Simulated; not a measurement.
# Zn2P2Yb, r2SCAN: a self-consistent calculation at fixed positions

Program: an electronic-structure code (development build), plane waves with its own PAW datasets. The cell is strained, with displaced atoms. It was generated, and needn't be a real material.

## Input

Lengths are in Å, energies in eV and positions fractional. Keys for the starting density, mixing and convergence are left out.

```yaml
crystal:
  lattice:
    - [1.994363, 3.498507, 0.003075]
    - [-2.015458, 3.510686, 0.000509]
    - [0.00429, 0.003458, 6.820042]
  atoms:
    - { symbol: Zn, position: [0.285145, 0.349313, 0.583211] }
    - { symbol: Zn, position: [0.556901, 0.730866, 0.384286] }
    - { symbol: P, position: [0.314479, 0.326747, 0.306061] }
    - { symbol: P, position: [0.607353, 0.683669, 0.783989] }
    - { symbol: Yb, position: [0.971907, 0.027005, 0.048498] }
kpoints:
  mp_grid: { grid: [5, 5, 3], shift: [0.5, 0.0, 0.0] }
magnetization:
  spin_polarized: false
scf:
  occupations: { method: fermi_dirac, width: 0.0147 }
  lower_state_search: "off"
hamiltonian:
  pseudopotentials: { kind: paw }
  xc: r2scan
basis:
  ecutwfc: 500
```

## Result

- Free energy: -21977.2717 eV per cell, -4395.4543 eV per atom (its zero depends on the PAW datasets)
- Energy extrapolated to zero smearing: -21977.2709 eV per cell
- Valence electrons: 58
- k-points at the start of the run: 38
- Spin: not polarised

Electrons near each atom are the smooth valence density's integral over a sphere (radii in Å: Zn 1.40, P 1.39, Yb 1.40). The spheres may overlap, only waves up to 11 Å⁻¹ are summed, and the values aren't ionic charges.

| Atom | Electrons |
|---|---|
| Zn 1 | 11.73 |
| Zn 2 | 11.57 |
| P 3 | 5.37 |
| P 4 | 4.47 |
| Yb 5 | 22.05 |

Long-wave Fourier components of the smooth valence density, as the integral over the cell of the density times exp(-iG·r), in electrons:

| h k l | d, Å | Re | Im |
|---|---|---|---|
| 0 0 1 | 6.820 | 2.58 | -8.12 |
| 1 1 0 | 3.505 | 7.54 | -2.39 |
| 0 1 0 | 3.490 | 9.11 | -1.33 |
| 1 0 0 | 3.471 | 4.21 | -3.27 |
| 0 0 2 | 3.410 | 16.0 | -6.42 |
| 1 1 1 | 3.118 | 17.4 | -6.03 |
| 1 1 -1 | 3.116 | 28.2 | 5.63 |
| 0 1 -1 | 3.107 | 16.2 | 4.69 |
| 0 1 1 | 3.106 | 25.9 | -8.72 |
| 1 0 1 | 3.096 | 27.4 | 7.41 |
| 1 0 -1 | 3.092 | 19.2 | 9.98 |
| 1 1 2 | 2.445 | 21.6 | -3.98 |
| 1 1 -2 | 2.443 | -2.12 | 8.61 |
| 0 1 -2 | 2.440 | 23.6 | 1.46 |

This state isn't known to be the ground state.
